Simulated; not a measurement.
# TbCu2Si2, a composed functional: a self-consistent calculation at fixed positions

Program: an electronic-structure code (development build), plane waves with its own PAW datasets. The cell is a known structure type with other elements put in, at an estimated volume. It was generated, and needn't be a real material.

## Input

Lengths are in Å, energies in eV and positions fractional. Keys for the starting density, mixing and convergence are left out.

```yaml
crystal:
  lattice:
    - [0.0, 4.081544, 0.0]
    - [4.081544, 0.0, 0.0]
    - [2.040772, 2.040772, -4.927391]
  atoms:
    - { symbol: Tb, position: [0.0, 0.0, 0.0] }
    - { symbol: Cu, position: [0.75, 0.25, 0.5] }
    - { symbol: Cu, position: [0.25, 0.75, 0.5] }
    - { symbol: Si, position: [0.372, 0.372, 0.256] }
    - { symbol: Si, position: [0.628, 0.628, 0.744] }
kpoints:
  mp_grid: { grid: [5, 5, 4], shift: [0.5, 0.5, 0.0] }
magnetization:
  spin_polarized: false
scf:
  occupations: { method: fermi_dirac }
  lower_state_search: "off"
hamiltonian:
  pseudopotentials: { kind: paw }
  xc: { exchange: pbe, correlation: vwn5 }
basis:
  ecutwfc: 420
```

## Result

- Free energy: -24631.7659 eV per cell, -4926.3532 eV per atom (its zero depends on the PAW datasets)
- Energy extrapolated to zero smearing: -24631.4760 eV per cell
- Valence electrons: 65
- k-points at the start of the run: 33
- Spin: not polarised

Electrons near each atom are the smooth valence density's integral over a sphere (radii in Å: Tb 1.40, Cu 1.40, Si 1.40). The spheres may overlap, only waves up to 11 Å⁻¹ are summed, and the values aren't ionic charges.

| Atom | Electrons |
|---|---|
| Tb 1 | 16.91 |
| Cu 2 | 18.87 |
| Cu 3 | 18.87 |
| Si 4 | 3.60 |
| Si 5 | 3.60 |

Long-wave Fourier components of the smooth valence density, as its integral over the cell times exp(-iG·r), in electrons:

| h k l | d, Å | Re | Im |
|---|---|---|---|
| 0 0 1 | 4.927 | -18.9 | 0.00 |
| 0 1 0 | 3.771 | 11.0 | 0.00 |
| 0 1 1 | 3.771 | 11.0 | 0.00 |
| 1 0 0 | 3.771 | 11.0 | 0.00 |
| 1 0 1 | 3.771 | 11.0 | 0.00 |
| 1 1 1 | 2.886 | -15.4 | 0.00 |
| 1 -1 0 | 2.886 | -15.4 | 0.00 |
| 0 1 2 | 2.559 | 11.2 | 0.00 |
| 0 1 -1 | 2.559 | 11.2 | 0.00 |
| 1 0 2 | 2.559 | 11.2 | 0.00 |
| 1 0 -1 | 2.559 | 11.2 | 0.00 |
| 1 1 0 | 2.490 | 36.4 | 0.00 |
| 1 1 2 | 2.490 | 36.4 | 0.00 |
| 1 -1 1 | 2.490 | 36.4 | 0.00 |

A later search on this cell and these settings reached a state 9.3 meV per atom lower, so the state above isn't the ground state.
